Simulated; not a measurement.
# Rh3Ho3Sn3, a composed functional +U: a self-consistent calculation at fixed positions

Program: an electronic-structure code (development build), plane waves with its own PAW datasets. The cell is a known structure type with other elements put in, then strained and with its atoms displaced. It was generated, and needn't be a real material.

## Input

Lengths are in Å, energies in eV and positions fractional. Keys for the starting density, mixing and convergence are left out.

```yaml
crystal:
  lattice:
    - [7.518866, -0.16226, 0.005624]
    - [-3.899955, 6.677098, -0.207192]
    - [0.003007, -0.126175, 3.81712]
  atoms:
    - { symbol: Rh, position: [0.305708, 0.637181, 0.056571] }
    - { symbol: Rh, position: [0.631749, 0.31165, 0.997626] }
    - { symbol: Ho, position: [0.628329, 0.99994, 0.441358] }
    - { symbol: Ho, position: [0.329941, 0.347215, 0.475236] }
    - { symbol: Ho, position: [0.992555, 0.634532, 0.557318] }
    - { symbol: Rh, position: [0.943719, 0.941899, 0.515874] }
    - { symbol: Sn, position: [0.278771, 0.008314, 0.97548] }
    - { symbol: Sn, position: [0.752605, 0.758907, 0.075774] }
    - { symbol: Sn, position: [0.987251, 0.21969, 0.986126] }
kpoints:
  mp_grid: { grid: [3, 3, 5], shift: [0.5, 0.5, 0.0] }
magnetization:
  spin_polarized: false
scf:
  occupations: { method: fermi_dirac }
hamiltonian:
  pseudopotentials: { kind: paw }
  xc: { exchange: slater, correlation: pbe }
  hubbard:
    projectors: all-electron-ortho-atomic
    sites:
      - { species: Ho, l: f, u: 7.14, j: 0.93 }
      - { species: Rh, l: d, u: 4.2, j: 0.82 }
basis:
  ecutwfc: 420
```

## Result

- Free energy: -69199.3635 eV per cell, -7688.8182 eV per atom (its zero depends on the PAW datasets)
- Energy extrapolated to zero smearing: -69199.1802 eV per cell
- Valence electrons: 156
- k-points at the start of the run: 23
- Spin: not polarised

Electrons near each atom are the smooth valence density's integral over a sphere (radii in Å: Rh 1.40, Ho 1.40, Sn 1.40). The spheres may overlap, only waves up to 11 Å⁻¹ are summed, and the values aren't ionic charges.

| Atom | Electrons |
|---|---|
| Rh 1 | 16.21 |
| Rh 2 | 16.29 |
| Ho 3 | 19.05 |
| Ho 4 | 18.96 |
| Ho 5 | 18.98 |
| Rh 6 | 17.08 |
| Sn 7 | 12.44 |
| Sn 8 | 12.88 |
| Sn 9 | 12.46 |

Eigenvalues of the Hubbard occupation matrices (for one spin):

- Rh 1 4d: 0.82 0.83 0.86 0.89 0.91
- Rh 2 4d: 0.82 0.84 0.85 0.88 0.91
- Ho 3 4f: 0.01 0.22 1.00 1.00 1.00 1.00 1.00
- Ho 4 4f: 0.01 0.22 0.99 1.00 1.00 1.00 1.00
- Ho 5 4f: 0.01 0.23 1.00 1.00 1.00 1.00 1.00
- Rh 6 4d: 0.80 0.81 0.87 0.90 0.92

Long-wave Fourier components of the smooth valence density, as its integral over the cell times exp(-iG·r), in electrons:

| h k l | d, Å | Re | Im |
|---|---|---|---|
| 1 -1 0 | 6.649 | 7.20 | 0.83 |
| 0 1 0 | 6.581 | 9.31 | 1.15 |
| 1 0 0 | 6.408 | 5.57 | 1.35 |
| 1 -2 0 | 3.861 | 4.38 | 14.0 |
| 0 0 1 | 3.811 | -4.50 | -7.67 |
| 2 -1 0 | 3.757 | 11.6 | -9.89 |
| 1 1 0 | 3.720 | -4.41 | 35.2 |
| 0 1 -1 | 3.394 | -10.1 | -4.13 |
| 1 -1 1 | 3.353 | 1.78 | -4.13 |
| 2 -2 0 | 3.325 | 0.12 | 6.45 |
| 1 0 -1 | 3.322 | -15.1 | -16.2 |
| 0 2 0 | 3.291 | -2.04 | 0.45 |
| 1 -1 -1 | 3.262 | -22.8 | 1.62 |
| 1 0 1 | 3.231 | -9.84 | 8.73 |

This state isn't known to be the ground state.
